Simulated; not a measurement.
# LaCuGa3, revPBE: a self-consistent calculation at fixed positions

Program: an electronic-structure code (development build), plane waves with its own PAW datasets. The cell matches entry 4344611 of the Crystallography Open Database, at 1.034 times its volume per atom.

## Input

Lengths are in Å, energies in eV and positions fractional. Keys for the starting density, mixing and convergence are left out.

```yaml
crystal:
  lattice:
    - [-2.16559185, 2.16559185, 5.2820078]
    - [2.16559185, -2.16559185, 5.2820078]
    - [2.16559185, 2.16559185, -5.2820078]
  atoms:
    - { symbol: La, position: [0.1336, 0.1336, 0.0] }
    - { symbol: Cu, position: [0.5204, 0.5204, 0.0] }
    - { symbol: Ga, position: [0.8827, 0.3827, 0.5] }
    - { symbol: Ga, position: [0.3827, 0.8827, 0.5] }
    - { symbol: Ga, position: [0.7515, 0.7515, 0.0] }
kpoints:
  mp_grid: { grid: [5, 5, 6], shift: [0.0, 0.0, 0.0] }
magnetization:
  spin_polarized: false
scf:
  occupations: { method: cold, width: 0.0215 }
  lower_state_search: "off"
hamiltonian:
  pseudopotentials: { kind: paw }
  xc: revpbe
basis:
  ecutwfc: 420
```

## Result

- Free energy: -24249.3581 eV per cell, -4849.8716 eV per atom (its zero depends on the PAW datasets)
- Energy extrapolated to zero smearing: -24249.3579 eV per cell
- Valence electrons: 69
- k-points at the start of the run: 48
- Spin: not polarised

Electrons near each atom are the smooth valence density's integral over a sphere (radii in Å: La 1.40, Cu 1.40, Ga 1.40). The spheres may overlap, only waves up to 11 Å⁻¹ are summed, and the values aren't ionic charges.

| Atom | Electrons |
|---|---|
| La 1 | 8.22 |
| Cu 2 | 18.61 |
| Ga 3 | 12.07 |
| Ga 4 | 12.07 |
| Ga 5 | 12.26 |

Long-wave Fourier components of the smooth valence density, as its integral over the cell times exp(-iG·r), in electrons:

| h k l | d, Å | Re | Im |
|---|---|---|---|
| 1 1 -1 | 5.282 | 6.77 | 10.8 |
| 0 1 0 | 4.007 | -12.1 | 8.08 |
| 0 1 -1 | 4.007 | -12.1 | 8.07 |
| 1 0 0 | 4.007 | -12.1 | 8.08 |
| 1 0 -1 | 4.007 | -12.1 | 8.07 |
| 0 0 1 | 3.063 | 9.52 | 0.00 |
| 1 -1 0 | 3.063 | 9.52 | 0.00 |
| 1 2 -2 | 2.732 | -15.8 | -5.33 |
| 1 2 -1 | 2.732 | -15.8 | -5.33 |
| 2 1 -2 | 2.732 | -15.8 | -5.33 |
| 2 1 -1 | 2.732 | -15.8 | -5.33 |
| 0 2 -1 | 2.650 | 2.80 | -23.2 |
| 1 1 0 | 2.650 | 2.80 | -23.2 |
| 1 1 -2 | 2.650 | 2.79 | -23.2 |

This state isn't known to be the ground state.
